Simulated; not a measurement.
# Pb2Ti2O6, r2SCAN +U: a self-consistent calculation at fixed positions

Program: an electronic-structure code (development build), plane waves with its own PAW datasets. The cell matches entry 2107527 of the Crystallography Open Database, at 1.014 times its volume per atom.

## Input

Lengths are in Å, energies in eV and positions fractional. Keys for the starting density, mixing and convergence are left out.

```yaml
crystal:
  lattice:
    - [3.96526438, 0.0, 0.0]
    - [0.0, 3.96526438, 0.0]
    - [0.0, 0.0, 8.08904291]
  atoms:
    - { symbol: Pb, position: [0.0, 0.0, 0.0] }
    - { symbol: Pb, position: [0.0, 0.0, 0.5] }
    - { symbol: Ti, position: [0.5, 0.5, 0.2615] }
    - { symbol: Ti, position: [0.5, 0.5, 0.7615] }
    - { symbol: O, position: [0.5, 0.5, 0.033] }
    - { symbol: O, position: [0.5, 0.5, 0.533] }
    - { symbol: O, position: [0.5, 0.0, 0.2835] }
    - { symbol: O, position: [0.5, 0.0, 0.7835] }
    - { symbol: O, position: [0.0, 0.5, 0.2835] }
    - { symbol: O, position: [0.0, 0.5, 0.7835] }
kpoints:
  mp_grid: { grid: [5, 5, 3], shift: [0.0, 0.0, 0.0] }
magnetization:
  spin_polarized: false
scf:
  occupations: { method: fermi_dirac, width: 0.0273 }
hamiltonian:
  pseudopotentials: { kind: paw }
  xc: r2scan
  hubbard:
    projectors: atomic
    sites: [{ species: Ti, l: d, u: 2.94, j: 0.52 }]
basis:
  ecutwfc: 500
```

## Result

- Free energy: -32266.1386 eV per cell, -3226.6139 eV per atom (its zero depends on the PAW datasets)
- Energy extrapolated to zero smearing: -32266.1386 eV per cell
- Valence electrons: 88
- k-points at the start of the run: 12
- Spin: not polarised

Electrons near each atom are the smooth valence density's integral over a sphere (radii in Å: Pb 1.40, Ti 1.40, O 0.95). The spheres may overlap, only waves up to 11 Å⁻¹ are summed, and the values aren't ionic charges.

| Atom | Electrons |
|---|---|
| Pb 1 | 11.76 |
| Pb 2 | 11.76 |
| Ti 3 | 11.72 |
| Ti 4 | 11.72 |
| O 5 | 5.72 |
| O 6 | 5.72 |
| O 7 | 5.73 |
| O 8 | 5.73 |
| O 9 | 5.73 |
| O 10 | 5.73 |

Eigenvalues of the Hubbard occupation matrices (for one spin):

- Ti 3 3d: 0.28 0.30 0.30 0.47 0.47
- Ti 4 3d: 0.28 0.30 0.30 0.47 0.47

Long-wave Fourier components of the smooth valence density, as its integral over the cell times exp(-iG·r), in electrons:

| h k l | d, Å | Re | Im |
|---|---|---|---|
| 0 0 2 | 4.045 | -7.57 | 6.69 |
| 0 1 0 | 3.965 | -8.63 | 0.00 |
| 1 0 0 | 3.965 | -8.63 | 0.00 |
| 0 1 2 | 2.832 | 19.5 | 1.57 |
| 0 1 -2 | 2.832 | 19.5 | -1.57 |
| 1 0 2 | 2.832 | 19.5 | 1.57 |
| 1 0 -2 | 2.832 | 19.5 | -1.57 |
| 1 1 0 | 2.804 | 18.6 | 0.00 |
| 1 -1 0 | 2.804 | 18.6 | 0.00 |
| 1 1 2 | 2.304 | 19.7 | -7.35 |
| 1 1 -2 | 2.304 | 19.7 | 7.35 |
| 1 -1 2 | 2.304 | 19.7 | -7.35 |
| 1 -1 -2 | 2.304 | 19.7 | 7.35 |
| 0 0 4 | 2.022 | 30.4 | -16.6 |

This state isn't known to be the ground state.
